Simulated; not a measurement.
# BCoYb, HSE06: a self-consistent calculation at fixed positions

Program: an electronic-structure code (development build), plane waves with its own PAW datasets. The system is an isolated atom, molecule or cluster in a periodic box.

## Input

Lengths are in Å, energies in eV and positions fractional. Keys for the starting density, mixing and convergence are left out.

```yaml
crystal:
  lattice:
    - [12.445969, 0.0, 0.0]
    - [0.0, 12.459533, 0.0]
    - [0.0, 0.0, 12.353179]
  atoms:
    - { symbol: B, position: [0.480329471, 0.564027435, 0.424212858] }
    - { symbol: Co, position: [0.421050192, 0.579408181, 0.575787142], spin: 3 }
    - { symbol: Yb, position: [0.578949808, 0.420591819, 0.551625673], spin: 1 }
kpoints:
  mp_grid: { grid: [1, 1, 1], shift: [0, 0, 0] }
magnetization:
  spin_polarized: true
scf:
  occupations: { method: fermi_dirac, width: 0.0211 }
hamiltonian:
  pseudopotentials: { kind: paw }
  xc: hse06
total_charge: 1
basis:
  ecutwfc: 420
```

## Result

- Free energy: -19063.0235 eV per cell, -6354.3412 eV per atom (its zero depends on the PAW datasets)
- Valence electrons: 43
- k-points at the start of the run: 1
- Spin: collinear
- Total spin moment of the cell: about 1.0 μB

Electrons near each atom are the smooth valence density's integral over a sphere (radii in Å: B 1.15, Co 1.39, Yb 1.40). The spheres may overlap, only waves up to 11 Å⁻¹ are summed, and the values aren't ionic charges. The spin moments are the program's own, from other spheres that don't overlap.

| Atom | Electrons | Spin moment, μB |
|---|---|---|
| B 1 | 2.22 | -0.38 |
| Co 2 | 16.12 | 1.96 |
| Yb 3 | 22.00 | -0.06 |

Long-wave Fourier components of the smooth valence density, as its integral over the cell times exp(-iG·r), in electrons:

| h k l | d, Å | Re | Im |
|---|---|---|---|
| 0 1 0 | 12.460 | -37.1 | -1.70 |
| 1 0 0 | 12.446 | -37.4 | 2.50 |
| 0 0 1 | 12.353 | -38.6 | 13.3 |
| 1 1 0 | 8.805 | 41.0 | -0.78 |
| 1 -1 0 | 8.805 | 23.6 | -3.47 |
| 0 1 1 | 8.772 | 33.7 | -9.36 |
| 0 1 -1 | 8.772 | 33.0 | 13.6 |
| 1 0 1 | 8.768 | 33.6 | -14.2 |
| 1 0 -1 | 8.768 | 33.5 | 8.63 |
| 1 1 1 | 7.170 | -37.2 | 13.6 |
| 1 1 -1 | 7.170 | -36.5 | -12.3 |
| 1 -1 1 | 7.170 | -20.9 | 10.9 |
| 1 -1 -1 | 7.170 | -21.4 | -2.66 |
| 0 2 0 | 6.230 | 22.0 | 2.87 |

This state isn't known to be the ground state.
